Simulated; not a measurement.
# Pb2Au4Pr4, a composed functional: a self-consistent calculation at fixed positions

Program: an electronic-structure code (development build), plane waves with its own PAW datasets. The cell is a known structure type with other elements put in, then strained and with its atoms displaced. It was generated, and needn't be a real material.

## Input

Lengths are in Å, energies in eV and positions fractional. Keys for the starting density, mixing and convergence are left out.

```yaml
crystal:
  lattice:
    - [7.689675, -0.127626, -0.200291]
    - [-0.127626, 7.800027, -0.152816]
    - [-0.097538, -0.074419, 3.862892]
  atoms:
    - { symbol: Pb, position: [0.99903, 0.00366, 0.995327] }
    - { symbol: Pb, position: [0.497436, 0.504443, 0.004854] }
    - { symbol: Au, position: [0.372115, 0.88231, 0.993173] }
    - { symbol: Au, position: [0.1264, 0.378308, 0.009876] }
    - { symbol: Au, position: [0.628175, 0.119598, 0.00099] }
    - { symbol: Au, position: [0.87411, 0.623179, 0.007995] }
    - { symbol: Pr, position: [0.174088, 0.677037, 0.488114] }
    - { symbol: Pr, position: [0.320431, 0.176585, 0.504011] }
    - { symbol: Pr, position: [0.824302, 0.330755, 0.504393] }
    - { symbol: Pr, position: [0.675432, 0.824158, 0.501413] }
kpoints:
  mp_grid: { grid: [3, 3, 5], shift: [0.0, 0.5, 0.5] }
magnetization:
  spin_polarized: false
scf:
  occupations: { method: fermi_dirac }
  lower_state_search: "off"
hamiltonian:
  pseudopotentials: { kind: paw }
  xc: { exchange: { rpbe: 0.32, slater: 0.68 }, correlation: vwn5 }
basis:
  ecutwfc: 420
```

## Result

- Free energy: -102784.9502 eV per cell, -10278.4950 eV per atom (its zero depends on the PAW datasets)
- Energy extrapolated to zero smearing: -102784.1002 eV per cell
- Valence electrons: 156
- k-points at the start of the run: 23
- Spin: not polarised

Electrons near each atom are the smooth valence density's integral over a sphere (radii in Å: Pb 1.40, Au 1.40, Pr 1.40). The spheres may overlap, only waves up to 11 Å⁻¹ are summed, and the values aren't ionic charges.

| Atom | Electrons |
|---|---|
| Pb 1 | 12.18 |
| Pb 2 | 12.17 |
| Au 3 | 18.10 |
| Au 4 | 18.08 |
| Au 5 | 18.08 |
| Au 6 | 18.09 |
| Pr 7 | 10.55 |
| Pr 8 | 10.53 |
| Pr 9 | 10.54 |
| Pr 10 | 10.53 |

Long-wave Fourier components of the smooth valence density, as its integral over the cell times exp(-iG·r), in electrons:

| h k l | d, Å | Re | Im |
|---|---|---|---|
| 0 1 0 | 7.792 | 0.19 | 0.26 |
| 1 0 0 | 7.679 | 0.63 | -0.22 |
| 1 -1 0 | 5.566 | -17.9 | 0.27 |
| 1 1 0 | 5.378 | -18.7 | -0.54 |
| 0 2 0 | 3.896 | 4.21 | -0.53 |
| 0 0 1 | 3.857 | 44.7 | -1.18 |
| 2 0 0 | 3.839 | -0.82 | 0.08 |
| 1 -2 0 | 3.524 | -18.9 | 0.05 |
| 1 0 -1 | 3.521 | 0.19 | 1.07 |
| 0 1 -1 | 3.513 | 0.48 | -2.32 |
| 2 -1 0 | 3.492 | 16.4 | -0.71 |
| 1 2 0 | 3.427 | 17.2 | 0.10 |
| 0 1 1 | 3.403 | 0.85 | 2.03 |
| 2 1 0 | 3.398 | -17.4 | 0.10 |

This state isn't known to be the ground state.
